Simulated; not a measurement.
# C6Tb2, PBE +U: a self-consistent calculation at fixed positions

Program: an electronic-structure code (development build), plane waves with its own PAW datasets. The cell is a known structure type with other elements put in, at an estimated volume. It was generated, and needn't be a real material.

## Input

Lengths are in Å, energies in eV and positions fractional. Keys for the starting density, mixing and convergence are left out.

```yaml
crystal:
  lattice:
    - [3.62665121, 0.0, 3.62665121]
    - [0.0, 3.62665121, 0.0]
    - [3.62665121, 0.0, -3.62665121]
  atoms:
    - { symbol: C, position: [0.25, 0.5, 0.75], spin: 0.0 }
    - { symbol: C, position: [0.75, 0.5, 0.25], spin: 0.0 }
    - { symbol: C, position: [0.0, 0.0, 0.5], spin: 0.0 }
    - { symbol: C, position: [0.5, 0.0, 0.0], spin: 0.0 }
    - { symbol: C, position: [0.25, 0.5, 0.25], spin: 0.0 }
    - { symbol: C, position: [0.75, 0.5, 0.75], spin: 0.0 }
    - { symbol: Tb, position: [0.0, 0.0, 0.0], spin: 6.0 }
    - { symbol: Tb, position: [0.5, 0.0, 0.5], spin: 6.0 }
kpoints:
  mp_grid: { grid: [4, 5, 4], shift: [0.0, 0.0, 0.0] }
magnetization:
  spin_polarized: true
scf:
  occupations: { method: gaussian, width: 0.0139 }
hamiltonian:
  pseudopotentials: { kind: paw }
  xc: pbe
  hubbard:
    projectors: all-electron-ortho-atomic
    sites: [{ species: Tb, l: f, u_eff: 5.72 }]
basis:
  ecutwfc: 420
```

## Result

- Free energy: -21375.1471 eV per cell, -2671.8934 eV per atom (its zero depends on the PAW datasets)
- Energy extrapolated to zero smearing: -21375.1468 eV per cell
- Valence electrons: 62
- k-points at the start of the run: 18
- Spin: collinear
- Total spin moment of the cell: about 11.6 μB

Electrons near each atom are the smooth valence density's integral over a sphere (radii in Å: C 1.06, Tb 1.40). The spheres may overlap, only waves up to 11 Å⁻¹ are summed, and the values aren't ionic charges. The spin moments are the program's own, from other spheres that don't overlap.

| Atom | Electrons | Spin moment, μB |
|---|---|---|
| C 1 | 3.26 | -0.07 |
| C 2 | 3.26 | -0.07 |
| C 3 | 3.27 | -0.09 |
| C 4 | 3.27 | -0.09 |
| C 5 | 3.26 | -0.07 |
| C 6 | 3.26 | -0.07 |
| Tb 7 | 16.96 | 5.96 |
| Tb 8 | 16.96 | 5.96 |

Long-wave Fourier components of the smooth valence density, as its integral over the cell times exp(-iG·r), in electrons:

| h k l | d, Å | Re | Im |
|---|---|---|---|
| 0 1 0 | 3.627 | 21.0 | 0.00 |
| 1 0 1 | 3.627 | 21.0 | 0.00 |
| 1 0 -1 | 3.627 | 21.0 | 0.00 |
| 0 0 2 | 2.564 | 16.3 | 0.00 |
| 1 1 1 | 2.564 | 16.3 | 0.00 |
| 1 1 -1 | 2.564 | 16.3 | 0.00 |
| 1 -1 1 | 2.564 | 16.3 | 0.00 |
| 1 -1 -1 | 2.564 | 16.3 | 0.00 |
| 2 0 0 | 2.564 | 16.3 | 0.00 |
| 2 1 0 | 2.094 | 23.3 | 0.00 |
| 2 -1 0 | 2.094 | 23.3 | 0.00 |
| 0 1 2 | 2.094 | 23.3 | 0.00 |
| 0 1 -2 | 2.094 | 23.3 | 0.00 |
| 0 2 0 | 1.813 | 17.8 | 0.00 |

This state isn't known to be the ground state. An open f shell has many self-consistent states, and a run often ends in a higher one.
